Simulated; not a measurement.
# Bi2Au4O8Li2, r2SCAN: a self-consistent calculation at fixed positions

Program: an electronic-structure code (development build), plane waves with its own PAW datasets. The cell is a known structure type with other elements put in, then strained and with its atoms displaced. It was generated, and needn't be a real material.

## Input

Lengths are in Å, energies in eV and positions fractional. Keys for the starting density, mixing and convergence are left out.

```yaml
crystal:
  lattice:
    - [7.129815, 0.004727, 0.018854]
    - [0.004727, 7.157255, 0.058428]
    - [0.011883, 0.036825, 4.519475]
  atoms:
    - { symbol: Bi, position: [0.252363, 0.244266, 0.49395] }
    - { symbol: Bi, position: [0.750126, 0.758463, 0.523933] }
    - { symbol: Au, position: [0.995783, 0.007378, 0.035591] }
    - { symbol: Au, position: [0.514021, 0.002188, 0.994181] }
    - { symbol: Au, position: [0.502156, 0.495829, 0.006275] }
    - { symbol: Au, position: [0.01197, 0.51642, 0.009726] }
    - { symbol: O, position: [0.241108, 0.992199, 0.254393] }
    - { symbol: O, position: [0.518196, 0.23803, 0.213569] }
    - { symbol: O, position: [0.25011, 0.509688, 0.229048] }
    - { symbol: O, position: [0.982917, 0.243667, 0.231935] }
    - { symbol: O, position: [0.75947, 0.023461, 0.78009] }
    - { symbol: O, position: [0.031707, 0.767035, 0.746971] }
    - { symbol: O, position: [0.753742, 0.476313, 0.772164] }
    - { symbol: O, position: [0.482642, 0.75003, 0.77436] }
    - { symbol: Li, position: [0.749389, 0.259667, 0.489652] }
    - { symbol: Li, position: [0.261473, 0.753458, 0.503187] }
kpoints:
  mp_grid: { grid: [3, 3, 4], shift: [0.0, 0.0, 0.0] }
magnetization:
  spin_polarized: false
scf:
  occupations: { method: cold, width: 0.0745 }
  lower_state_search: "off"
hamiltonian:
  pseudopotentials: { kind: paw }
  xc: r2scan
basis:
  ecutwfc: 500
```

## Result

- Free energy: -82425.4771 eV per cell, -5151.5923 eV per atom (its zero depends on the PAW datasets)
- Energy extrapolated to zero smearing: -82425.4779 eV per cell
- Valence electrons: 160
- k-points at the start of the run: 19
- Spin: not polarised

Electrons near each atom are the smooth valence density's integral over a sphere (radii in Å: Bi 1.40, Au 1.40, O 0.95, Li 1.40). The spheres may overlap, only waves up to 11 Å⁻¹ are summed, and the values aren't ionic charges.

| Atom | Electrons |
|---|---|
| Bi 1 | 12.82 |
| Bi 2 | 12.76 |
| Au 3 | 18.20 |
| Au 4 | 18.14 |
| Au 5 | 18.06 |
| Au 6 | 18.02 |
| O 7 | 5.70 |
| O 8 | 5.73 |
| O 9 | 5.73 |
| O 10 | 5.71 |
| O 11 | 5.71 |
| O 12 | 5.63 |
| O 13 | 5.64 |
| O 14 | 5.69 |
| Li 15 | 3.15 |
| Li 16 | 3.26 |

Long-wave Fourier components of the smooth valence density, as its integral over the cell times exp(-iG·r), in electrons:

| h k l | d, Å | Re | Im |
|---|---|---|---|
| 0 1 0 | 7.157 | 2.38 | -0.77 |
| 1 0 0 | 7.130 | 0.39 | 0.41 |
| 1 1 0 | 5.054 | -11.8 | 4.05 |
| 1 -1 0 | 5.048 | 13.7 | 1.29 |
| 0 0 1 | 4.519 | 38.5 | -3.16 |
| 0 1 1 | 3.849 | -21.3 | -2.16 |
| 1 0 1 | 3.826 | -20.2 | -1.77 |
| 1 0 -1 | 3.808 | 17.3 | 5.89 |
| 0 1 -1 | 3.793 | 18.1 | 0.31 |
| 0 2 0 | 3.578 | 30.0 | -3.08 |
| 2 0 0 | 3.565 | 29.6 | -4.01 |
| 1 1 1 | 3.395 | 14.0 | 1.95 |
| 1 -1 -1 | 3.380 | -14.5 | 4.99 |
| 1 -1 1 | 3.354 | -14.0 | -0.39 |

This state isn't known to be the ground state.
